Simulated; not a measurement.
# CoBr2, PBE: a self-consistent calculation at fixed positions

Program: an electronic-structure code (development build), plane waves with its own PAW datasets. The cell is a known structure type with other elements put in, at an estimated volume. It was generated, and needn't be a real material.

## Input

Lengths are in Å, energies in eV and positions fractional. Keys for the starting density, mixing and convergence are left out.

```yaml
crystal:
  lattice:
    - [3.76861, 0.0, 0.0]
    - [-1.884305, 3.263714, 0.0]
    - [0.0, 0.0, 6.217408]
  atoms:
    - { symbol: Co, position: [0.0, 0.0, 0.0] }
    - { symbol: Br, position: [0.33333, 0.66667, 0.25] }
    - { symbol: Br, position: [0.66667, 0.33333, 0.75] }
kpoints:
  mp_grid: { grid: [6, 6, 3], shift: [0.0, 0.0, 0.0] }
magnetization:
  spin_polarized: false
scf:
  occupations: { method: fermi_dirac }
  lower_state_search: "off"
hamiltonian:
  pseudopotentials: { kind: paw }
  xc: pbe
basis:
  ecutwfc: 420
```

## Result

- Free energy: -10692.5170 eV per cell, -3564.1723 eV per atom (its zero depends on the PAW datasets)
- Energy extrapolated to zero smearing: -10692.4218 eV per cell
- Valence electrons: 31
- k-points at the start of the run: 17
- Spin: not polarised

Electrons near each atom are the smooth valence density's integral over a sphere (radii in Å: Co 1.39, Br 1.40). The spheres may overlap, only waves up to 11 Å⁻¹ are summed, and the values aren't ionic charges.

| Atom | Electrons |
|---|---|
| Co 1 | 16.10 |
| Br 2 | 5.99 |
| Br 3 | 5.99 |

Long-wave Fourier components of the smooth valence density, as its integral over the cell times exp(-iG·r), in electrons:

| h k l | d, Å | Re | Im |
|---|---|---|---|
| 0 0 1 | 6.217 | 15.6 | 0.00 |
| 1 0 0 | 3.264 | 9.77 | 0.00 |
| 1 -1 0 | 3.264 | 9.77 | 0.00 |
| 0 1 0 | 3.264 | 9.77 | 0.00 |
| 0 0 2 | 3.109 | 6.75 | 0.00 |
| 1 0 1 | 2.890 | 7.74 | 0.00 |
| 1 0 -1 | 2.890 | 16.8 | 0.00 |
| 0 1 1 | 2.890 | 16.8 | 0.00 |
| 0 1 -1 | 2.890 | 7.74 | 0.00 |
| 1 -1 1 | 2.890 | 16.8 | 0.00 |
| 1 -1 -1 | 2.890 | 7.74 | 0.00 |
| 1 0 2 | 2.251 | 11.8 | 0.00 |
| 1 0 -2 | 2.251 | 11.8 | 0.00 |
| 0 1 2 | 2.251 | 11.8 | 0.00 |

This state isn't known to be the ground state.
